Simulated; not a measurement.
# Be2Cr2Sb2, PBE with spin-orbit coupling: a self-consistent calculation at fixed positions

Program: an electronic-structure code (development build), plane waves with its own PAW datasets. The cell is a known structure type with other elements put in, then strained and with its atoms displaced. It was generated, and needn't be a real material.

## Input

Lengths are in Å, energies in eV and positions fractional. Keys for the starting density, mixing and convergence are left out.

```yaml
crystal:
  lattice:
    - [4.184516, -0.000257, 0.065105]
    - [-2.092481, 3.714689, -0.060175]
    - [0.10562, -0.051743, 6.900365]
  atoms:
    - { symbol: Be, position: [0.321107, 0.647428, 0.034259] }
    - { symbol: Be, position: [0.657959, 0.348717, 0.485376] }
    - { symbol: Cr, position: [0.987873, 0.976986, 0.153752], spin: 3, spin_axis: [0.69679, 0.42714, 0.57623] }
    - { symbol: Cr, position: [0.024024, 0.072133, 0.695387], spin: 3, spin_axis: [0.69679, 0.42714, 0.57623] }
    - { symbol: Sb, position: [0.382704, 0.657532, 0.401345] }
    - { symbol: Sb, position: [0.661807, 0.352735, 0.894163] }
kpoints:
  mp_grid: { grid: [5, 5, 3], shift: [0.0, 0.0, 0.0] }
magnetization:
  noncollinear: true
  spin_orbit: true
scf:
  occupations: { method: fermi_dirac }
hamiltonian:
  pseudopotentials: { kind: paw_fr }
  xc: pbe
basis:
  ecutwfc: 420
```

## Result

- Free energy: -19911.9154 eV per cell, -3318.6526 eV per atom (its zero depends on the PAW datasets)
- Energy extrapolated to zero smearing: -19911.8788 eV per cell
- Valence electrons: 62
- k-points at the start of the run: 75
- Spin: spinor wavefunctions
- Total spin moment of the cell: about (0.0, 0.0, -0.1) μB

Electrons near each atom are the smooth valence density's integral over a sphere (radii in Å: Be 1.31, Cr 1.40, Sb 1.40). The spheres may overlap, only waves up to 11 Å⁻¹ are summed, and the values aren't ionic charges. The spin moments are the program's own, under a smooth weight round each atom that overlaps its neighbours', so an atom can show some of a neighbour's spin and they needn't add up to the total.

| Atom | Electrons | Spin moment (x, y, z), μB |
|---|---|---|
| Be 1 | 1.87 | 0.00, 0.00, 0.04 |
| Be 2 | 1.85 | 0.00, 0.00, -0.01 |
| Cr 3 | 13.07 | 0.29, -0.31, 3.17 |
| Cr 4 | 13.05 | -0.27, 0.31, -3.21 |
| Sb 5 | 13.30 | 0.00, 0.00, 0.00 |
| Sb 6 | 13.26 | 0.00, 0.00, 0.00 |

Long-wave Fourier components of the smooth valence density, as its integral over the cell times exp(-iG·r), in electrons:

| h k l | d, Å | Re | Im |
|---|---|---|---|
| 0 0 1 | 6.897 | 2.61 | 1.53 |
| 0 1 0 | 3.714 | 7.02 | -2.73 |
| 1 0 0 | 3.645 | 7.00 | 0.98 |
| 1 -1 0 | 3.644 | 14.5 | 2.98 |
| 0 0 2 | 3.449 | -4.48 | 2.70 |
| 0 1 -1 | 3.291 | -12.4 | -9.07 |
| 1 -1 1 | 3.269 | 8.52 | -15.2 |
| 0 1 1 | 3.250 | 17.0 | -9.06 |
| 1 0 1 | 3.249 | -2.47 | 13.5 |
| 1 0 -1 | 3.197 | 10.8 | 9.02 |
| 1 -1 -1 | 3.178 | -6.59 | -14.1 |
| 1 -1 2 | 2.549 | -9.34 | -17.6 |
| 0 1 -2 | 2.546 | -10.4 | 23.9 |
| 1 0 2 | 2.530 | -14.1 | -21.5 |

This state isn't known to be the ground state.
